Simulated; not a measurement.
# AuMg, a composed functional: a self-consistent calculation at fixed positions

Program: an electronic-structure code (development build), plane waves with its own PAW datasets. The cell matches entry 9008804 of the Crystallography Open Database, at 1.025 times its volume per atom.

## Input

Lengths are in Å, energies in eV and positions fractional. Keys for the starting density, mixing and convergence are left out.

```yaml
crystal:
  lattice:
    - [3.28582392, 0.0, 0.0]
    - [0.0, 3.28582392, 0.0]
    - [0.0, 0.0, 3.28582392]
  atoms:
    - { symbol: Au, position: [0.0, 0.0, 0.0] }
    - { symbol: Mg, position: [0.5, 0.5, 0.5] }
kpoints:
  mp_grid: { grid: [6, 6, 6], shift: [0.5, 0.5, 0.5] }
magnetization:
  spin_polarized: false
scf:
  occupations: { method: fermi_dirac }
  lower_state_search: "off"
hamiltonian:
  pseudopotentials: { kind: paw }
  xc:
    exchange: { pbe: { weight: 1.0, kappa: 0.834, mu: 0.1019 } }
    correlation: pbe
basis:
  ecutwfc: 420
```

## Result

- Free energy: -14862.7153 eV per cell, -7431.3576 eV per atom (its zero depends on the PAW datasets)
- Energy extrapolated to zero smearing: -14862.7060 eV per cell
- Valence electrons: 29
- k-points at the start of the run: 10
- Spin: not polarised

Electrons near each atom are the smooth valence density's integral over a sphere (radii in Å: Au 1.40, Mg 1.40). The spheres may overlap, only waves up to 11 Å⁻¹ are summed, and the values aren't ionic charges.

| Atom | Electrons |
|---|---|
| Au 1 | 17.83 |
| Mg 2 | 9.07 |

Long-wave Fourier components of the smooth valence density, as its integral over the cell times exp(-iG·r), in electrons:

| h k l | d, Å | Re | Im |
|---|---|---|---|
| 0 0 1 | 3.286 | 5.24 | 0.00 |
| 0 1 0 | 3.286 | 5.24 | 0.00 |
| 1 0 0 | 3.286 | 5.24 | 0.00 |
| 0 1 1 | 2.323 | 15.0 | 0.00 |
| 0 1 -1 | 2.323 | 15.0 | 0.00 |
| 1 0 1 | 2.323 | 15.0 | 0.00 |
| 1 0 -1 | 2.323 | 15.0 | 0.00 |
| 1 1 0 | 2.323 | 15.0 | 0.00 |
| 1 -1 0 | 2.323 | 15.0 | 0.00 |
| 1 1 1 | 1.897 | 0.82 | 0.00 |
| 1 1 -1 | 1.897 | 0.82 | 0.00 |
| 1 -1 1 | 1.897 | 0.82 | 0.00 |
| 1 -1 -1 | 1.897 | 0.82 | 0.00 |
| 0 0 2 | 1.643 | 9.75 | 0.00 |

This state isn't known to be the ground state.
